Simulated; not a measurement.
# Tl2Ba3Cl2O5, a composed functional: a self-consistent calculation at fixed positions

Program: an electronic-structure code (development build), plane waves with its own PAW datasets. The cell is strained, with displaced atoms. It was generated, and needn't be a real material.

## Input

Lengths are in Å, energies in eV and positions fractional. Keys for the starting density, mixing and convergence are left out.

```yaml
crystal:
  lattice:
    - [0.006404, 4.374667, -0.064359]
    - [4.496448, 0.006404, -0.086895]
    - [2.504796, 2.378195, -12.563048]
  atoms:
    - { symbol: Tl, position: [0.551202, 0.614295, 0.833947] }
    - { symbol: Tl, position: [0.424473, 0.412491, 0.162736] }
    - { symbol: Ba, position: [0.011926, 0.009124, 0.999725] }
    - { symbol: Ba, position: [0.156857, 0.170165, 0.663017] }
    - { symbol: Ba, position: [0.834818, 0.820064, 0.328661] }
    - { symbol: Cl, position: [0.723153, 0.660805, 0.583172] }
    - { symbol: Cl, position: [0.284009, 0.287103, 0.423911] }
    - { symbol: O, position: [0.473195, 0.510884, 0.99816] }
    - { symbol: O, position: [0.619665, 0.120029, 0.819537] }
    - { symbol: O, position: [0.113662, 0.587394, 0.822671] }
    - { symbol: O, position: [0.388078, 0.90325, 0.183513] }
    - { symbol: O, position: [0.892938, 0.407814, 0.191986] }
kpoints:
  mp_grid: { grid: [4, 4, 2], shift: [0.0, 0.0, 0.0] }
magnetization:
  spin_polarized: false
scf:
  occupations: { method: gaussian, width: 0.0304 }
  lower_state_search: "off"
hamiltonian:
  pseudopotentials: { kind: paw }
  xc: { exchange: r2scan, correlation: pbesol }
basis:
  ecutwfc: 500
```

## Result

- Free energy: -45903.8718 eV per cell, -3825.3226 eV per atom (its zero depends on the PAW datasets)
- Energy extrapolated to zero smearing: -45903.8708 eV per cell
- Valence electrons: 100
- k-points at the start of the run: 20
- Spin: not polarised

Electrons near each atom are the smooth valence density's integral over a sphere (radii in Å: Tl 1.40, Ba 1.40, Cl 1.28, O 0.95). The spheres may overlap, only waves up to 11 Å⁻¹ are summed, and the values aren't ionic charges.

| Atom | Electrons |
|---|---|
| Tl 1 | 11.55 |
| Tl 2 | 11.39 |
| Ba 3 | 7.28 |
| Ba 4 | 7.34 |
| Ba 5 | 7.34 |
| Cl 6 | 6.28 |
| Cl 7 | 6.28 |
| O 8 | 5.73 |
| O 9 | 5.60 |
| O 10 | 5.68 |
| O 11 | 5.62 |
| O 12 | 5.64 |

Long-wave Fourier components of the smooth valence density, as its integral over the cell times exp(-iG·r), in electrons:

| h k l | d, Å | Re | Im |
|---|---|---|---|
| 0 0 1 | 12.476 | 16.6 | -0.04 |
| 0 0 2 | 6.238 | -13.6 | 0.17 |
| 0 1 1 | 4.453 | -10.8 | 0.95 |
| 0 1 0 | 4.392 | -14.2 | 0.03 |
| 1 0 1 | 4.329 | -12.6 | -2.55 |
| 1 0 0 | 4.286 | -12.4 | -2.36 |
| 0 0 3 | 4.159 | -17.4 | 2.20 |
| 0 1 2 | 4.021 | -5.84 | -0.19 |
| 1 0 2 | 3.919 | -2.40 | -2.40 |
| 0 1 -1 | 3.890 | -2.33 | 1.57 |
| 1 0 -1 | 3.824 | -6.28 | -1.47 |
| 0 1 3 | 3.407 | 8.04 | -1.24 |
| 1 0 3 | 3.338 | 9.09 | 2.37 |
| 0 1 -2 | 3.276 | 8.94 | -1.48 |

This state isn't known to be the ground state.
